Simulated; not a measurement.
# Zr2Ni, a composed functional: a self-consistent calculation at fixed positions

Program: an electronic-structure code (development build), plane waves with its own PAW datasets. The cell is a known structure type with other elements put in, at an estimated volume. It was generated, and needn't be a real material.

## Input

Lengths are in Å, energies in eV and positions fractional. Keys for the starting density, mixing and convergence are left out.

```yaml
crystal:
  lattice:
    - [0.0, 3.192983, 0.0]
    - [3.192983, 0.0, 0.0]
    - [1.596492, 1.596492, -5.255596]
  atoms:
    - { symbol: Zr, position: [0.3446, 0.3446, 0.3108] }
    - { symbol: Zr, position: [0.6554, 0.6554, 0.6892] }
    - { symbol: Ni, position: [0.0, 0.0, 0.0] }
kpoints:
  mp_grid: { grid: [4, 4, 2], shift: [0, 0, 0] }
magnetization:
  spin_polarized: false
scf:
  occupations: { method: fermi_dirac }
hamiltonian:
  pseudopotentials: { kind: paw }
  xc:
    exchange: pbe
    correlation: pbe
    exx: { coeff: 0.334, omega: 0.282 }
basis:
  ecutwfc: 420
```

## Result

The hybrid ran on the mesh above. Its free energy and density were then corrected to a 6×6×4 mesh, by adding the change that a PBE run showed between the two meshes.

- Free energy: -14211.3433 eV per cell, -4737.1144 eV per atom (its zero depends on the PAW datasets)
- Valence electrons: 42
- k-points at the start of the run: 14
- Spin: not polarised

Electrons near each atom are the smooth valence density's integral over a sphere (radii in Å: Zr 1.40, Ni 1.38). The spheres may overlap, only waves up to 11 Å⁻¹ are summed, and the values aren't ionic charges.

| Atom | Electrons |
|---|---|
| Zr 1 | 10.09 |
| Zr 2 | 10.09 |
| Ni 3 | 17.77 |

Long-wave Fourier components of the smooth valence density, as the integral over the cell of the density times exp(-iG·r), in electrons:

| h k l | d, Å | Re | Im |
|---|---|---|---|
| 0 0 1 | 5.256 | 9.37 | 0.00 |
| 0 1 0 | 3.055 | 7.16 | 0.00 |
| 0 1 1 | 3.055 | 7.15 | 0.00 |
| 1 0 0 | 3.055 | 7.16 | 0.00 |
| 1 0 1 | 3.055 | 7.15 | 0.00 |
| 0 0 2 | 2.628 | 5.71 | 0.00 |
| 0 1 2 | 2.360 | 20.1 | 0.00 |
| 0 1 -1 | 2.360 | 20.1 | 0.00 |
| 1 0 2 | 2.360 | 20.1 | 0.00 |
| 1 0 -1 | 2.360 | 20.1 | 0.00 |
| 1 1 1 | 2.258 | 19.3 | 0.00 |
| 1 -1 0 | 2.258 | 19.3 | 0.00 |
| 1 1 0 | 2.075 | 8.37 | 0.00 |
| 1 1 2 | 2.075 | 8.37 | 0.00 |

This state isn't known to be the ground state. Spin polarisation was switched off, and a magnetic state may lie much lower.
